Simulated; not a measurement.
# YPt2, r2SCAN: a self-consistent calculation at fixed positions

Program: an electronic-structure code (development build), plane waves with its own PAW datasets. The cell is a known structure type with other elements put in, then strained and with its atoms displaced. It was generated, and needn't be a real material.

## Input

Lengths are in Å, energies in eV and positions fractional. Keys for the starting density, mixing and convergence are left out.

```yaml
crystal:
  lattice:
    - [-0.012847, 3.570742, -0.001337]
    - [3.540831, -0.012847, 0.003348]
    - [1.759715, 1.780656, -4.575704]
  atoms:
    - { symbol: "Y", position: [0.961614, 0.038262, 0.950065] }
    - { symbol: Pt, position: [0.315068, 0.347727, 0.300039] }
    - { symbol: Pt, position: [0.660649, 0.643086, 0.684183] }
kpoints:
  mp_grid: { grid: [5, 5, 4], shift: [0.0, 0.0, 0.5] }
magnetization:
  spin_polarized: false
scf:
  occupations: { method: fermi_dirac, width: 0.0419 }
  lower_state_search: "off"
hamiltonian:
  pseudopotentials: { kind: paw }
  xc: r2scan
basis:
  ecutwfc: 500
```

## Result

- Free energy: -28935.7113 eV per cell, -9645.2371 eV per atom (its zero depends on the PAW datasets)
- Energy extrapolated to zero smearing: -28935.7063 eV per cell
- Valence electrons: 47
- k-points at the start of the run: 50
- Spin: not polarised

Electrons near each atom are the smooth valence density's integral over a sphere (radii in Å: Y 1.40, Pt 1.40). The spheres may overlap, only waves up to 11 Å⁻¹ are summed, and the values aren't ionic charges.

| Atom | Electrons |
|---|---|
| Y 1 | 9.11 |
| Pt 2 | 16.98 |
| Pt 3 | 17.10 |

Long-wave Fourier components of the smooth valence density, as its integral over the cell times exp(-iG·r), in electrons:

| h k l | d, Å | Re | Im |
|---|---|---|---|
| 0 0 1 | 4.577 | -2.90 | 1.85 |
| 1 0 1 | 3.327 | -10.7 | 1.15 |
| 1 0 0 | 3.326 | -5.41 | 0.57 |
| 0 1 0 | 3.304 | -8.61 | -1.82 |
| 0 1 1 | 3.300 | -6.86 | -0.57 |
| 1 -1 0 | 2.523 | 21.5 | 2.76 |
| 1 1 1 | 2.505 | 21.6 | 4.02 |
| 1 0 2 | 2.321 | 17.3 | 5.42 |
| 1 0 -1 | 2.319 | 19.8 | 0.17 |
| 0 1 -1 | 2.313 | 18.6 | -2.22 |
| 0 1 2 | 2.309 | 19.1 | 3.38 |
| 0 0 2 | 2.288 | -9.01 | 0.98 |
| 1 -1 1 | 2.212 | -0.59 | 2.16 |
| 1 -1 -1 | 2.208 | -4.07 | 0.57 |

This state isn't known to be the ground state.
